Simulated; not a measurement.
# Ba4Sb4Zr2, PBE with spin-orbit coupling: a self-consistent calculation at fixed positions

Program: an electronic-structure code (development build), plane waves with its own PAW datasets. The cell is a known structure type with other elements put in, at an estimated volume. It was generated, and needn't be a real material.

## Input

Lengths are in Å, energies in eV and positions fractional. Keys for the starting density, mixing and convergence are left out.

```yaml
crystal:
  lattice:
    - [0.0, 0.0, 7.073955]
    - [7.182508, -3.654983, 3.536977]
    - [7.182508, 3.654983, -3.536977]
  atoms:
    - { symbol: Ba, position: [0.29777, 0.06494, 0.66048] }
    - { symbol: Ba, position: [0.70223, 0.93506, 0.33952] }
    - { symbol: Ba, position: [0.20223, 0.66048, 0.06494] }
    - { symbol: Ba, position: [0.79777, 0.33952, 0.93506] }
    - { symbol: Sb, position: [0.29336, 0.81765, 0.40437] }
    - { symbol: Sb, position: [0.70664, 0.18235, 0.59563] }
    - { symbol: Sb, position: [0.20664, 0.40437, 0.81765] }
    - { symbol: Sb, position: [0.79336, 0.59563, 0.18235] }
    - { symbol: Zr, position: [0.25, 0.5, 0.5] }
    - { symbol: Zr, position: [0.75, 0.5, 0.5] }
kpoints:
  mp_grid: { grid: [4, 3, 3], shift: [0.5, 0.5, 0.5] }
magnetization:
  noncollinear: true
  spin_orbit: true
scf:
  occupations: { method: fermi_dirac }
hamiltonian:
  pseudopotentials: { kind: paw_fr }
  xc: pbe
basis:
  ecutwfc: 420
```

## Result

- Free energy: -58141.9894 eV per cell, -5814.1989 eV per atom (its zero depends on the PAW datasets)
- Energy extrapolated to zero smearing: -58141.8905 eV per cell
- Valence electrons: 124
- k-points at the start of the run: 12
- Spin: spinor wavefunctions, with every site's spin moment under 0.01 μB

Electrons near each atom are the smooth valence density's integral over a sphere (radii in Å: Ba 1.40, Sb 1.40, Zr 1.40). The spheres may overlap, only waves up to 11 Å⁻¹ are summed, and the values aren't ionic charges.

| Atom | Electrons |
|---|---|
| Ba 1 | 7.38 |
| Ba 2 | 7.38 |
| Ba 3 | 7.38 |
| Ba 4 | 7.38 |
| Sb 5 | 13.28 |
| Sb 6 | 13.28 |
| Sb 7 | 13.28 |
| Sb 8 | 13.28 |
| Zr 9 | 10.17 |
| Zr 10 | 10.17 |

Long-wave Fourier components of the smooth valence density, as its integral over the cell times exp(-iG·r), in electrons:

| h k l | d, Å | Re | Im |
|---|---|---|---|
| 0 1 1 | 7.183 | 25.5 | 0.00 |
| 0 0 1 | 6.515 | -25.4 | 0.00 |
| 0 1 0 | 6.515 | -25.4 | 0.00 |
| 1 2 0 | 4.149 | 22.1 | 0.00 |
| 1 0 -2 | 4.149 | -22.1 | 0.00 |
| 1 1 1 | 4.149 | -22.2 | 0.00 |
| 1 -1 -1 | 4.149 | 22.2 | 0.00 |
| 0 1 2 | 4.005 | -14.9 | 0.00 |
| 0 2 1 | 4.005 | -14.9 | 0.00 |
| 0 1 -1 | 3.655 | -36.4 | 0.00 |
| 0 2 2 | 3.591 | -41.4 | 0.00 |
| 2 1 -1 | 3.537 | 44.1 | 0.00 |
| 0 0 2 | 3.257 | 9.15 | 0.00 |
| 0 2 0 | 3.257 | 9.15 | 0.00 |

This state isn't known to be the ground state.
